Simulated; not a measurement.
# LaBAl2Ru2, r2SCAN: a self-consistent calculation at fixed positions

Program: an electronic-structure code (development build), plane waves with its own PAW datasets. The cell is strained, with displaced atoms. It was generated, and needn't be a real material.

## Input

Lengths are in Å, energies in eV and positions fractional. Keys for the starting density, mixing and convergence are left out.

```yaml
crystal:
  lattice:
    - [4.103748, 0.015728, -0.040057]
    - [0.015728, 4.077613, -0.00646]
    - [-0.053859, -0.008685, 5.389755]
  atoms:
    - { symbol: La, position: [0.994049, 0.016575, 0.50659] }
    - { symbol: B, position: [0.021696, 0.998332, 0.014391] }
    - { symbol: Al, position: [0.505814, 0.511325, 0.247782] }
    - { symbol: Al, position: [0.499452, 0.4896, 0.753185] }
    - { symbol: Ru, position: [0.007931, 0.499632, 0.007144] }
    - { symbol: Ru, position: [0.478251, 0.012068, 0.000553] }
kpoints:
  mp_grid: { grid: [5, 5, 4], shift: [0.5, 0.5, 0.5] }
magnetization:
  spin_polarized: false
scf:
  occupations: { method: fermi_dirac }
  lower_state_search: "off"
hamiltonian:
  pseudopotentials: { kind: paw }
  xc: r2scan
basis:
  ecutwfc: 500
```

## Result

- Free energy: -19286.5516 eV per cell, -3214.4253 eV per atom (its zero depends on the PAW datasets)
- Energy extrapolated to zero smearing: -19286.5191 eV per cell
- Valence electrons: 52
- k-points at the start of the run: 50
- Spin: not polarised

Electrons near each atom are the smooth valence density's integral over a sphere (radii in Å: La 1.40, B 1.15, Al 1.40, Ru 1.40). The spheres may overlap, only waves up to 11 Å⁻¹ are summed, and the values aren't ionic charges.

| Atom | Electrons |
|---|---|
| La 1 | 8.32 |
| B 2 | 3.51 |
| Al 3 | 2.76 |
| Al 4 | 2.73 |
| Ru 5 | 15.81 |
| Ru 6 | 15.86 |

Long-wave Fourier components of the smooth valence density, as its integral over the cell times exp(-iG·r), in electrons:

| h k l | d, Å | Re | Im |
|---|---|---|---|
| 0 0 1 | 5.389 | 21.8 | -0.55 |
| 1 0 0 | 4.103 | 5.63 | -2.27 |
| 0 1 0 | 4.077 | 5.46 | -1.58 |
| 1 0 -1 | 3.296 | -3.03 | -2.00 |
| 0 1 -1 | 3.256 | -3.17 | -0.81 |
| 0 1 1 | 3.247 | -2.92 | 0.16 |
| 1 0 1 | 3.234 | -2.98 | -2.74 |
| 1 1 0 | 2.903 | -12.9 | -0.58 |
| 1 -1 0 | 2.881 | -12.6 | -1.23 |
| 0 0 2 | 2.695 | 20.9 | -1.30 |
| 1 1 -1 | 2.573 | -18.3 | -0.51 |
| 1 -1 -1 | 2.553 | -18.0 | -2.31 |
| 1 1 1 | 2.539 | -18.0 | 0.34 |
| 1 -1 1 | 2.529 | -17.7 | -1.44 |

This state isn't known to be the ground state.
